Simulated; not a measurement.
# Sb2Na6, r2SCAN: a self-consistent calculation at fixed positions

Program: an electronic-structure code (development build), plane waves with its own PAW datasets. The cell is a known structure type with other elements put in, then strained and with its atoms displaced. It was generated, and needn't be a real material.

## Input

Lengths are in Å, energies in eV and positions fractional. Keys for the starting density, mixing and convergence are left out.

```yaml
crystal:
  lattice:
    - [5.553915, -0.002128, -0.065594]
    - [-2.778801, 4.645807, -0.027357]
    - [-0.116247, -0.123097, 9.684515]
  atoms:
    - { symbol: Sb, position: [0.303874, 0.65873, 0.258134] }
    - { symbol: Sb, position: [0.706996, 0.275347, 0.725738] }
    - { symbol: Na, position: [0.018658, 0.953812, 0.222521] }
    - { symbol: Na, position: [0.99705, 0.019367, 0.749685] }
    - { symbol: Na, position: [0.38264, 0.669914, 0.582596] }
    - { symbol: Na, position: [0.618527, 0.309437, 0.098027] }
    - { symbol: Na, position: [0.336745, 0.655275, 0.924597] }
    - { symbol: Na, position: [0.629766, 0.354587, 0.416546] }
kpoints:
  mp_grid: { grid: [4, 4, 2], shift: [0.0, 0.0, 0.0] }
magnetization:
  spin_polarized: false
scf:
  occupations: { method: fermi_dirac }
  lower_state_search: "off"
hamiltonian:
  pseudopotentials: { kind: paw }
  xc: r2scan
basis:
  ecutwfc: 500
```

## Result

- Free energy: -21933.4528 eV per cell, -2741.6816 eV per atom (its zero depends on the PAW datasets)
- Energy extrapolated to zero smearing: -21933.4503 eV per cell
- Valence electrons: 84
- k-points at the start of the run: 20
- Spin: not polarised

Electrons near each atom are the smooth valence density's integral over a sphere (radii in Å: Sb 1.40, Na 1.40). The spheres may overlap, only waves up to 11 Å⁻¹ are summed, and the values aren't ionic charges.

| Atom | Electrons |
|---|---|
| Sb 1 | 13.14 |
| Sb 2 | 13.14 |
| Na 3 | 8.29 |
| Na 4 | 8.34 |
| Na 5 | 8.24 |
| Na 6 | 8.20 |
| Na 7 | 8.20 |
| Na 8 | 8.22 |

Long-wave Fourier components of the smooth valence density, as the integral over the cell of the density times exp(-iG·r), in electrons:

| h k l | d, Å | Re | Im |
|---|---|---|---|
| 0 0 1 | 9.680 | -1.71 | -1.07 |
| 0 0 2 | 4.840 | -24.0 | -6.05 |
| 1 -1 0 | 4.769 | -12.9 | 2.33 |
| 1 0 0 | 4.763 | -12.6 | -1.42 |
| 0 1 0 | 4.644 | -8.93 | -0.67 |
| 1 0 -1 | 4.332 | 15.0 | -5.36 |
| 1 -1 -1 | 4.290 | 5.18 | 2.99 |
| 1 -1 1 | 4.265 | -3.99 | -2.59 |
| 0 1 -1 | 4.229 | -7.77 | -4.04 |
| 1 0 1 | 4.218 | -8.33 | -1.01 |
| 0 1 1 | 4.146 | 13.3 | 5.70 |
| 1 0 -2 | 3.454 | -21.0 | -1.22 |
| 1 -1 -2 | 3.409 | 0.00 | -0.98 |
| 0 1 -2 | 3.395 | -9.60 | 5.47 |

This state isn't known to be the ground state.
